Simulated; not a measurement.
# S8Tl4Au2P2, a composed functional: a self-consistent calculation at fixed positions

Program: an electronic-structure code (development build), plane waves with its own PAW datasets. The cell is a known structure type with other elements put in, at an estimated volume, with no exact symmetry. It was generated, and needn't be a real material.

## Input

Lengths are in Å, energies in eV and positions fractional. Keys for the starting density, mixing and convergence are left out.

```yaml
crystal:
  lattice:
    - [6.42858384, -0.00582446, 0.00304753]
    - [-0.00601319, 6.64628081, -0.01143324]
    - [-0.60843333, -0.01516977, 9.16833072]
  atoms:
    - { symbol: S, position: [0.930905, 0.493686, 0.232281] }
    - { symbol: S, position: [0.155194, 0.022005, 0.771698] }
    - { symbol: S, position: [0.102883, 0.459371, 0.776752] }
    - { symbol: S, position: [0.859744, 0.036395, 0.237192] }
    - { symbol: Tl, position: [0.445659, 0.254527, 0.155912] }
    - { symbol: Tl, position: [0.554476, 0.74993, 0.81413] }
    - { symbol: S, position: [0.297791, 0.249835, 0.496759] }
    - { symbol: S, position: [0.716759, 0.754101, 0.49107] }
    - { symbol: Au, position: [0.024159, 0.485533, 0.034663] }
    - { symbol: Au, position: [0.96967, 0.007752, 0.020371] }
    - { symbol: P, position: [0.277194, 0.271336, 0.72548] }
    - { symbol: P, position: [0.736952, 0.718418, 0.277428] }
    - { symbol: Tl, position: [0.809913, 0.223175, 0.534121] }
    - { symbol: Tl, position: [0.195122, 0.740624, 0.466017] }
    - { symbol: S, position: [0.568208, 0.267438, 0.855644] }
    - { symbol: S, position: [0.445693, 0.727757, 0.144958] }
kpoints:
  mp_grid: { grid: [3, 3, 2], shift: [0.5, 0.5, 0.0] }
magnetization:
  spin_polarized: false
scf:
  occupations: { method: methfessel_paxton, width: 0.0133 }
  lower_state_search: "off"
hamiltonian:
  pseudopotentials: { kind: paw }
  xc: { exchange: r2scan, correlation: pbe }
basis:
  ecutwfc: 500
```

## Result

- Free energy: -80918.1170 eV per cell, -5057.3823 eV per atom (its zero depends on the PAW datasets)
- Energy extrapolated to zero smearing: -80918.1170 eV per cell
- Valence electrons: 148
- k-points at the start of the run: 10
- Spin: not polarised

Electrons near each atom are the smooth valence density's integral over a sphere (radii in Å: S 1.32, Tl 1.40, Au 1.40, P 1.39). The spheres may overlap, only waves up to 11 Å⁻¹ are summed, and the values aren't ionic charges.

| Atom | Electrons |
|---|---|
| S 1 | 6.24 |
| S 2 | 5.68 |
| S 3 | 5.91 |
| S 4 | 5.54 |
| Tl 5 | 11.16 |
| Tl 6 | 11.12 |
| S 7 | 5.36 |
| S 8 | 5.51 |
| Au 9 | 18.24 |
| Au 10 | 17.90 |
| P 11 | 6.21 |
| P 12 | 5.33 |
| Tl 13 | 11.16 |
| Tl 14 | 11.15 |
| S 15 | 5.37 |
| S 16 | 5.31 |

Long-wave Fourier components of the smooth valence density, as the integral over the cell of the density times exp(-iG·r), in electrons:

| h k l | d, Å | Re | Im |
|---|---|---|---|
| 0 0 1 | 9.169 | 20.3 | -5.57 |
| 0 1 0 | 6.646 | -1.37 | -5.73 |
| 1 0 0 | 6.415 | 21.9 | -0.17 |
| 1 0 -1 | 5.426 | 7.70 | 7.08 |
| 0 1 -1 | 5.390 | -2.63 | -7.17 |
| 0 1 1 | 5.372 | -1.04 | -1.82 |
| 1 0 1 | 5.101 | 19.1 | -7.21 |
| 1 -1 0 | 4.620 | -0.35 | 11.3 |
| 1 1 0 | 4.611 | -0.31 | 3.82 |
| 0 0 2 | 4.584 | 20.1 | -10.6 |
| 1 1 -1 | 4.204 | -21.4 | 2.08 |
| 1 -1 -1 | 4.203 | 16.9 | 1.06 |
| 1 -1 1 | 4.053 | 1.87 | 6.86 |
| 1 1 1 | 4.040 | 3.12 | 1.90 |

This state isn't known to be the ground state.
